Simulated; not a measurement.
# Cl5Lu5O20Bi10, a composed functional: a self-consistent calculation at fixed positions

Program: an electronic-structure code (development build), plane waves with its own PAW datasets. The cell is a slab in vacuum. It was generated, and needn't be a real material.

## Input

Lengths are in Å, energies in eV and positions fractional. Keys for the starting density, mixing and convergence are left out.

```yaml
crystal:
  lattice:
    - [3.871325, 0.0, 0.0]
    - [-0.100006, -9.781998, 0.0]
    - [0.0, 0.0, 27.486574]
  atoms:
    - { symbol: Cl, position: [0.079831, 0.380281, 0.103932] }
    - { symbol: Cl, position: [0.068098, 0.255139, 0.227339] }
    - { symbol: Cl, position: [0.106841, 0.102348, 0.352832] }
    - { symbol: Cl, position: [0.171368, 0.937399, 0.479399] }
    - { symbol: Cl, position: [0.286423, 0.811239, 0.607793] }
    - { symbol: Lu, position: [0.087414, 0.970243, 0.034943] }
    - { symbol: Lu, position: [0.06156, 0.812407, 0.163484] }
    - { symbol: Lu, position: [0.116058, 0.685292, 0.29308] }
    - { symbol: Lu, position: [0.136585, 0.530292, 0.421641] }
    - { symbol: Lu, position: [0.237252, 0.388289, 0.545653] }
    - { symbol: O, position: [0.526164, 0.830601, 0.017748] }
    - { symbol: O, position: [0.562964, 0.682397, 0.146846] }
    - { symbol: O, position: [0.569884, 0.543289, 0.279357] }
    - { symbol: O, position: [0.610853, 0.414525, 0.403228] }
    - { symbol: O, position: [0.669882, 0.280865, 0.52754] }
    - { symbol: O, position: [0.062452, 0.757587, 0.086923] }
    - { symbol: O, position: [0.068173, 0.618523, 0.207761] }
    - { symbol: O, position: [0.112767, 0.465226, 0.335723] }
    - { symbol: O, position: [0.195675, 0.308442, 0.46566] }
    - { symbol: O, position: [0.211894, 0.178091, 0.597566] }
    - { symbol: O, position: [0.515095, 0.095457, 0.053649] }
    - { symbol: O, position: [0.570022, 0.967798, 0.183677] }
    - { symbol: O, position: [0.592027, 0.802183, 0.30868] }
    - { symbol: O, position: [0.682037, 0.658379, 0.443718] }
    - { symbol: O, position: [0.710178, 0.522629, 0.576293] }
    - { symbol: O, position: [0.031998, 0.014945, 0.115283] }
    - { symbol: O, position: [0.109786, 0.877625, 0.241229] }
    - { symbol: O, position: [0.112581, 0.745474, 0.369794] }
    - { symbol: O, position: [0.215199, 0.588461, 0.508107] }
    - { symbol: O, position: [0.24837, 0.443993, 0.637478] }
    - { symbol: Bi, position: [0.55721, 0.653098, 0.056175] }
    - { symbol: Bi, position: [0.574927, 0.514234, 0.194613] }
    - { symbol: Bi, position: [0.59385, 0.38117, 0.321195] }
    - { symbol: Bi, position: [0.639255, 0.218333, 0.450711] }
    - { symbol: Bi, position: [0.697304, 0.07601, 0.578384] }
    - { symbol: Bi, position: [0.505312, 0.284821, 0.010018] }
    - { symbol: Bi, position: [0.561107, 0.122507, 0.129268] }
    - { symbol: Bi, position: [0.597848, 0.975749, 0.259979] }
    - { symbol: Bi, position: [0.642398, 0.825577, 0.387919] }
    - { symbol: Bi, position: [0.691718, 0.693528, 0.516791] }
kpoints:
  mp_grid: { grid: [5, 2, 1], shift: [0.0, 0.5, 0.0] }
magnetization:
  spin_polarized: false
scf:
  occupations: { method: fermi_dirac, width: 0.0873 }
  lower_state_search: "off"
hamiltonian:
  pseudopotentials: { kind: paw }
  xc:
    exchange: { pbe: { weight: 1.0, kappa: 1.044, mu: 0.171 } }
    correlation: lyp
basis:
  ecutwfc: 420
```

## Result

- Free energy: -212959.3276 eV per cell, -5323.9832 eV per atom (its zero depends on the PAW datasets)
- Energy extrapolated to zero smearing: -212959.1427 eV per cell
- Valence electrons: 430
- k-points at the start of the run: 5
- Spin: not polarised

Electrons near each atom are the smooth valence density's integral over a sphere (radii in Å: Cl 1.28, Lu 1.40, O 0.95, Bi 1.40). The spheres may overlap, only waves up to 11 Å⁻¹ are summed, and the values aren't ionic charges.

| Atom | Electrons |
|---|---|
| Cl 1 | 6.17 |
| Cl 2 | 6.19 |
| Cl 3 | 6.18 |
| Cl 4 | 6.19 |
| Cl 5 | 6.09 |
| Lu 6 | 22.90 |
| Lu 7 | 23.01 |
| Lu 8 | 23.02 |
| Lu 9 | 22.87 |
| Lu 10 | 23.01 |
| O 11 | 5.68 |
| O 12 | 5.70 |
| O 13 | 5.80 |
| O 14 | 5.71 |
| O 15 | 5.73 |
| O 16 | 5.65 |
| O 17 | 5.73 |
| O 18 | 5.76 |
| O 19 | 5.78 |
| O 20 | 5.56 |
| O 21 | 5.77 |
| O 22 | 5.75 |
| O 23 | 5.78 |
| O 24 | 5.78 |
| O 25 | 5.42 |
| O 26 | 5.73 |
| O 27 | 5.75 |
| O 28 | 5.79 |
| O 29 | 5.74 |
| O 30 | 5.13 |
| Bi 31 | 12.74 |
| Bi 32 | 12.80 |
| Bi 33 | 13.06 |
| Bi 34 | 12.88 |
| Bi 35 | 12.54 |
| Bi 36 | 12.70 |
| Bi 37 | 12.88 |
| Bi 38 | 12.86 |
| Bi 39 | 12.86 |
| Bi 40 | 12.87 |

Long-wave Fourier components of the smooth valence density, as its integral over the cell times exp(-iG·r), in electrons:

| h k l | d, Å | Re | Im |
|---|---|---|---|
| 0 0 1 | 27.487 | -65.6 | -180 |
| 0 0 2 | 13.743 | 63.1 | -53.2 |
| 0 1 0 | 9.782 | -22.4 | 39.3 |
| 0 1 1 | 9.216 | 129 | 23.2 |
| 0 1 -1 | 9.216 | 15.5 | 14.6 |
| 0 0 3 | 9.162 | -12.8 | -9.51 |
| 0 1 2 | 7.969 | -7.94 | -82.3 |
| 0 1 -2 | 7.969 | 1.06 | -0.96 |
| 0 0 4 | 6.872 | 14.4 | -52.2 |
| 0 1 3 | 6.687 | 20.0 | -6.63 |
| 0 1 -3 | 6.687 | 4.30 | 12.7 |
| 0 1 4 | 5.623 | -10.3 | -15.6 |
| 0 1 -4 | 5.623 | 5.05 | 4.96 |
| 0 0 5 | 5.497 | 24.3 | -6.15 |

This state isn't known to be the ground state.
